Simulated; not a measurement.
# MoKY2F6, PBEsol with spin-orbit coupling: a self-consistent calculation at fixed positions

Program: an electronic-structure code (development build), plane waves with its own PAW datasets. The cell is a known structure type with other elements put in, at an estimated volume. It was generated, and needn't be a real material.

## Input

Lengths are in Å, energies in eV and positions fractional. Keys for the starting density, mixing and convergence are left out.

```yaml
crystal:
  lattice:
    - [0.0, 4.15383, 4.15383]
    - [4.15383, 0.0, 4.15383]
    - [4.15383, 4.15383, 0.0]
  atoms:
    - { symbol: Mo, position: [0.0, 0.0, 0.0] }
    - { symbol: K, position: [0.5, 0.5, 0.5] }
    - { symbol: "Y", position: [0.25, 0.25, 0.25] }
    - { symbol: "Y", position: [0.75, 0.75, 0.75] }
    - { symbol: F, position: [0.773, 0.227, 0.227] }
    - { symbol: F, position: [0.227, 0.773, 0.227] }
    - { symbol: F, position: [0.227, 0.773, 0.773] }
    - { symbol: F, position: [0.773, 0.227, 0.773] }
    - { symbol: F, position: [0.227, 0.227, 0.773] }
    - { symbol: F, position: [0.773, 0.773, 0.227] }
kpoints:
  mp_grid: { grid: [4, 4, 4], shift: [0.0, 0.0, 0.0] }
magnetization:
  noncollinear: true
  spin_orbit: true
scf:
  occupations: { method: fermi_dirac }
hamiltonian:
  pseudopotentials: { kind: paw_fr }
  xc: pbesol
basis:
  ecutwfc: 420
```

## Result

- Free energy: -18807.4545 eV per cell, -1880.7454 eV per atom (its zero depends on the PAW datasets)
- Energy extrapolated to zero smearing: -18807.2952 eV per cell
- Valence electrons: 87
- k-points at the start of the run: 8
- Spin: spinor wavefunctions, with every site's spin moment under 0.01 μB

Electrons near each atom are the smooth valence density's integral over a sphere (radii in Å: Mo 1.40, K 1.40, Y 1.40, F 0.96). The spheres may overlap, only waves up to 11 Å⁻¹ are summed, and the values aren't ionic charges.

| Atom | Electrons |
|---|---|
| Mo 1 | 14.33 |
| K 2 | 8.27 |
| Y 3 | 8.78 |
| Y 4 | 8.78 |
| F 5 | 6.77 |
| F 6 | 6.77 |
| F 7 | 6.77 |
| F 8 | 6.77 |
| F 9 | 6.77 |
| F 10 | 6.77 |

Long-wave Fourier components of the smooth valence density, as its integral over the cell times exp(-iG·r), in electrons:

| h k l | d, Å | Re | Im |
|---|---|---|---|
| 0 0 1 | 4.796 | 9.29 | 0.00 |
| 0 1 0 | 4.796 | 9.29 | 0.00 |
| 1 0 0 | 4.796 | 9.29 | 0.00 |
| 1 1 1 | 4.796 | 9.29 | 0.00 |
| 0 1 1 | 4.154 | 15.1 | 0.00 |
| 1 0 1 | 4.154 | 15.1 | 0.00 |
| 1 1 0 | 4.154 | 15.1 | 0.00 |
| 0 1 -1 | 2.937 | 12.9 | 0.00 |
| 1 0 -1 | 2.937 | 12.9 | 0.00 |
| 1 1 2 | 2.937 | 12.9 | 0.00 |
| 1 2 1 | 2.937 | 12.9 | 0.00 |
| 1 -1 0 | 2.937 | 12.9 | 0.00 |
| 2 1 1 | 2.937 | 12.9 | 0.00 |
| 0 1 2 | 2.505 | 0.85 | 0.00 |

A later search on this cell and these settings reached a state 34 meV per atom lower, so the state above isn't the ground state.
